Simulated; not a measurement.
# Sr2CuO2Cl2, r2SCAN +U: a self-consistent calculation at fixed positions

Program: an electronic-structure code (development build), plane waves with its own PAW datasets. The cell matches entry 2002194 of the Crystallography Open Database, at 1.009 times its volume per atom.

## Input

Lengths are in Å, energies in eV and positions fractional. Keys for the starting density, mixing and convergence are left out.

```yaml
crystal:
  lattice:
    - [-1.99359516, 1.99359516, 7.83294823]
    - [1.99359516, -1.99359516, 7.83294823]
    - [1.99359516, 1.99359516, -7.83294823]
  atoms:
    - { symbol: Sr, position: [0.3922, 0.3922, 0.0] }
    - { symbol: Sr, position: [0.6078, 0.6078, 0.0] }
    - { symbol: Cu, position: [0.0, 0.0, 0.0] }
    - { symbol: O, position: [0.5, 0.0, 0.5] }
    - { symbol: O, position: [0.0, 0.5, 0.5] }
    - { symbol: Cl, position: [0.1832, 0.1832, 0.0] }
    - { symbol: Cl, position: [0.8168, 0.8168, 0.0] }
kpoints:
  mp_grid: { grid: [5, 5, 6], shift: [0.5, 0.5, 0.0] }
magnetization:
  spin_polarized: true
scf:
  occupations: { method: fermi_dirac }
hamiltonian:
  pseudopotentials: { kind: paw }
  xc: r2scan
  hubbard:
    projectors: all-electron-ortho-atomic
    sites: [{ species: Cu, l: d, u_eff: 4.26 }]
basis:
  ecutwfc: 500
```

## Result

- Free energy: -17056.2759 eV per cell, -2436.6108 eV per atom (its zero depends on the PAW datasets)
- Energy extrapolated to zero smearing: -17056.2675 eV per cell
- Valence electrons: 65
- k-points at the start of the run: 48
- Spin: collinear
- Total spin moment of the cell: about 0.8 μB

Electrons near each atom are the smooth valence density's integral over a sphere (radii in Å: Sr 1.40, Cu 1.40, O 0.95, Cl 1.28). The spheres may overlap, only waves up to 11 Å⁻¹ are summed, and the values aren't ionic charges. The spin moments are the program's own, from other spheres that don't overlap.

| Atom | Electrons | Spin moment, μB |
|---|---|---|
| Sr 1 | 8.04 | 0.00 |
| Sr 2 | 8.04 | 0.00 |
| Cu 3 | 18.85 | 0.60 |
| O 4 | 5.71 | 0.11 |
| O 5 | 5.71 | 0.11 |
| Cl 6 | 6.27 | 0.00 |
| Cl 7 | 6.27 | 0.00 |

Eigenvalues of the Hubbard occupation matrices (spin up; spin down):

- Cu 3 3d: 0.97 0.99 1.00 1.00 1.00; 0.42 0.98 1.00 1.00 1.00

Long-wave Fourier components of the smooth valence density, as its integral over the cell times exp(-iG·r), in electrons:

| h k l | d, Å | Re | Im |
|---|---|---|---|
| 1 1 -1 | 7.833 | 25.0 | 0.00 |
| 2 2 -2 | 3.917 | 14.4 | 0.00 |
| 0 1 0 | 3.864 | 10.4 | 0.00 |
| 0 1 -1 | 3.864 | 10.4 | 0.00 |
| 1 0 0 | 3.864 | 10.4 | 0.00 |
| 1 0 -1 | 3.864 | 10.4 | 0.00 |
| 1 2 -2 | 3.169 | 11.8 | 0.00 |
| 1 2 -1 | 3.169 | 11.8 | 0.00 |
| 2 1 -2 | 3.169 | 11.8 | 0.00 |
| 2 1 -1 | 3.169 | 11.8 | 0.00 |
| 0 0 1 | 2.819 | 20.4 | 0.00 |
| 1 -1 0 | 2.819 | 20.4 | 0.00 |
| 0 2 -1 | 2.653 | 3.14 | 0.00 |
| 1 1 0 | 2.653 | 3.14 | 0.00 |

This state isn't known to be the ground state.
